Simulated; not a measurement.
# Au4Zn4, HSE06: a self-consistent calculation at fixed positions

Program: an electronic-structure code (development build), plane waves with its own PAW datasets. The cell is a crystal's, with a point defect. It was generated, and needn't be a real material.

## Input

Lengths are in Å, energies in eV and positions fractional. Keys for the starting density, mixing and convergence are left out.

```yaml
crystal:
  lattice:
    - [6.214849, 3.117161, -0.037914]
    - [-0.000444, 6.23521, 0.002605]
    - [-0.019608, 0.001302, 3.05423]
  atoms:
    - { symbol: Au, position: [0.99859, 0.067696, 0.009881] }
    - { symbol: Zn, position: [0.965974, 0.533546, 0.088875] }
    - { symbol: Au, position: [0.46221, 0.282451, 0.983688] }
    - { symbol: Au, position: [0.48731, 0.72855, 0.035373] }
    - { symbol: Zn, position: [0.283982, 0.077689, 0.426039] }
    - { symbol: Zn, position: [0.253866, 0.595336, 0.578296] }
    - { symbol: Au, position: [0.751611, 0.345046, 0.501779] }
    - { symbol: Zn, position: [0.762734, 0.877513, 0.443028] }
kpoints:
  mp_grid: { grid: [2, 2, 4], shift: [0, 0, 0] }
magnetization:
  spin_polarized: false
scf:
  occupations: { method: methfessel_paxton, width: 0.0479 }
hamiltonian:
  pseudopotentials: { kind: paw }
  xc: hse06
basis:
  ecutwfc: 420
```

## Result

The hybrid ran on the mesh above. Its free energy and density were then corrected to a 3×3×6 mesh, by adding the change that a PBE run showed between the two meshes.

- Free energy: -65882.4262 eV per cell, -8235.3033 eV per atom (its zero depends on the PAW datasets)
- Valence electrons: 124
- k-points at the start of the run: 12
- Spin: not polarised

Electrons near each atom are the smooth valence density's integral over a sphere (radii in Å: Au 1.40, Zn 1.40). The spheres may overlap, only waves up to 11 Å⁻¹ are summed, and the values aren't ionic charges.

| Atom | Electrons |
|---|---|
| Au 1 | 18.34 |
| Zn 2 | 11.41 |
| Au 3 | 18.26 |
| Au 4 | 18.13 |
| Zn 5 | 11.75 |
| Zn 6 | 11.77 |
| Au 7 | 18.45 |
| Zn 8 | 11.34 |

Long-wave Fourier components of the smooth valence density, as its integral over the cell times exp(-iG·r), in electrons:

| h k l | d, Å | Re | Im |
|---|---|---|---|
| 1 0 0 | 6.215 | -7.21 | 3.32 |
| 0 1 0 | 5.574 | -1.96 | -9.44 |
| 1 1 0 | 5.573 | 13.3 | -6.93 |
| 1 -1 0 | 3.451 | 3.39 | 0.59 |
| 2 1 0 | 3.451 | 4.76 | -0.03 |
| 1 2 0 | 3.118 | 3.86 | -18.4 |
| 2 0 0 | 3.107 | 5.58 | 17.0 |
| 0 0 1 | 3.054 | 7.55 | -9.36 |
| 0 2 0 | 2.787 | -2.31 | -6.09 |
| 2 2 0 | 2.787 | -7.12 | -16.0 |
| 1 0 -1 | 2.755 | -6.52 | -2.98 |
| 1 0 1 | 2.727 | 1.45 | -9.08 |
| 0 1 1 | 2.686 | 1.94 | -4.79 |
| 1 1 -1 | 2.684 | 8.49 | -13.2 |

This state isn't known to be the ground state.
